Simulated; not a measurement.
# AlO2Li, r2SCAN: a self-consistent calculation at fixed positions

Program: an electronic-structure code (development build), plane waves with its own PAW datasets. The cell is a known structure type with other elements put in, at an estimated volume. It was generated, and needn't be a real material.

## Input

Lengths are in Å, energies in eV and positions fractional. Keys for the starting density, mixing and convergence are left out.

```yaml
crystal:
  lattice:
    - [2.873847, 0.0, 0.0]
    - [-1.436923, 2.48883, 0.0]
    - [-1.436923, 0.82961, 4.987901]
  atoms:
    - { symbol: Al, position: [0.5, 0.5, 0.5] }
    - { symbol: O, position: [0.2418, 0.7582, 0.7254] }
    - { symbol: O, position: [0.7582, 0.2418, 0.2746] }
    - { symbol: Li, position: [0.0, 0.0, 0.0] }
kpoints:
  mp_grid: { grid: [7, 7, 4], shift: [0.5, 0.5, 0.0] }
magnetization:
  spin_polarized: false
scf:
  occupations: { method: fermi_dirac }
  lower_state_search: "off"
hamiltonian:
  pseudopotentials: { kind: paw }
  xc: r2scan
basis:
  ecutwfc: 500
```

## Result

- Free energy: -1888.9983 eV per cell, -472.2496 eV per atom (its zero depends on the PAW datasets)
- Energy extrapolated to zero smearing: -1888.9983 eV per cell
- Valence electrons: 18
- k-points at the start of the run: 60
- Spin: not polarised

Electrons near each atom are the smooth valence density's integral over a sphere (radii in Å: Al 1.40, O 0.95, Li 1.40). The spheres may overlap, only waves up to 11 Å⁻¹ are summed, and the values aren't ionic charges.

| Atom | Electrons |
|---|---|
| Al 1 | 3.08 |
| O 2 | 5.80 |
| O 3 | 5.80 |
| Li 4 | 3.20 |

Long-wave Fourier components of the smooth valence density, as its integral over the cell times exp(-iG·r), in electrons:

| h k l | d, Å | Re | Im |
|---|---|---|---|
| 0 0 1 | 4.988 | -0.83 | 0.00 |
| 0 0 2 | 2.494 | -5.71 | 0.00 |
| 1 -1 -1 | 2.455 | 1.99 | 0.00 |
| 1 0 0 | 2.455 | 1.99 | 0.00 |
| 0 1 0 | 2.455 | 1.99 | 0.00 |
| 1 -1 0 | 2.362 | -5.78 | 0.00 |
| 0 1 1 | 2.362 | -5.78 | 0.00 |
| 1 0 -1 | 2.362 | -5.78 | 0.00 |
| 1 -1 -2 | 2.072 | 7.75 | 0.00 |
| 1 0 1 | 2.072 | 7.75 | 0.00 |
| 0 1 -1 | 2.072 | 7.75 | 0.00 |
| 0 1 2 | 1.914 | 3.06 | 0.00 |
| 1 0 -2 | 1.914 | 3.06 | 0.00 |
| 1 -1 1 | 1.914 | 3.06 | 0.00 |

This state isn't known to be the ground state.
